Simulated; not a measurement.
# Ca2O4H4, a composed functional: a self-consistent calculation at fixed positions

Program: an electronic-structure code (development build), plane waves with its own PAW datasets. The cell is a known structure type with other elements put in, at an estimated volume, with no exact symmetry. It was generated, and needn't be a real material.

## Input

Lengths are in Å, energies in eV and positions fractional. Keys for the starting density, mixing and convergence are left out.

```yaml
crystal:
  lattice:
    - [0.04489836, 6.42774562, -0.0467547]
    - [-3.66975198, -0.02592756, 0.00426758]
    - [-0.00583092, -0.03687997, 4.99166432]
  atoms:
    - { symbol: Ca, position: [0.99695, 0.998679, 0.004482] }
    - { symbol: Ca, position: [0.500164, 0.502589, 0.998093] }
    - { symbol: O, position: [0.332239, 0.005103, 0.747067] }
    - { symbol: O, position: [0.836386, 0.499844, 0.748658] }
    - { symbol: O, position: [0.167342, 0.497565, 0.257382] }
    - { symbol: O, position: [0.668706, 0.00427, 0.255236] }
    - { symbol: H, position: [0.335738, 0.998162, 0.55146] }
    - { symbol: H, position: [0.829779, 0.497402, 0.549863] }
    - { symbol: H, position: [0.167015, 0.499617, 0.449163] }
    - { symbol: H, position: [0.66569, 0.994749, 0.446866] }
kpoints:
  mp_grid: { grid: [3, 5, 4], shift: [0.5, 0.5, 0.0] }
magnetization:
  spin_polarized: false
scf:
  occupations: { method: gaussian, width: 0.0153 }
  lower_state_search: "off"
hamiltonian:
  pseudopotentials: { kind: paw }
  xc: { exchange: r2scan, correlation: pbe }
basis:
  ecutwfc: 500
```

## Result

- Free energy: -5991.1047 eV per cell, -599.1105 eV per atom (its zero depends on the PAW datasets)
- Energy extrapolated to zero smearing: -5991.1047 eV per cell
- Valence electrons: 48
- k-points at the start of the run: 31
- Spin: not polarised

Electrons near each atom are the smooth valence density's integral over a sphere (radii in Å: Ca 1.40, O 0.95, H 0.66). The spheres may overlap, only waves up to 11 Å⁻¹ are summed, and the values aren't ionic charges.

| Atom | Electrons |
|---|---|
| Ca 1 | 8.38 |
| Ca 2 | 8.38 |
| O 3 | 5.85 |
| O 4 | 5.84 |
| O 5 | 5.87 |
| O 6 | 5.87 |
| H 7 | 1.03 |
| H 8 | 0.99 |
| H 9 | 1.08 |
| H 10 | 1.08 |

Long-wave Fourier components of the smooth valence density, as its integral over the cell times exp(-iG·r), in electrons:

| h k l | d, Å | Re | Im |
|---|---|---|---|
| 1 0 0 | 6.427 | 0.15 | 0.12 |
| 0 0 1 | 4.991 | 11.9 | -0.13 |
| 1 0 -1 | 3.970 | -0.11 | 0.44 |
| 1 0 1 | 3.914 | 0.10 | 0.05 |
| 0 1 0 | 3.670 | 0.00 | -0.22 |
| 2 0 0 | 3.213 | 1.16 | 0.34 |
| 1 -1 0 | 3.206 | 1.30 | 0.15 |
| 1 1 0 | 3.168 | 1.11 | 0.22 |
| 0 1 1 | 2.960 | -0.02 | -0.08 |
| 0 1 -1 | 2.953 | 0.05 | 0.37 |
| 2 0 -1 | 2.720 | 26.9 | 0.24 |
| 1 -1 -1 | 2.709 | -4.00 | -0.03 |
| 1 -1 1 | 2.686 | 26.6 | -0.10 |
| 2 0 1 | 2.684 | -3.88 | 0.52 |

This state isn't known to be the ground state.
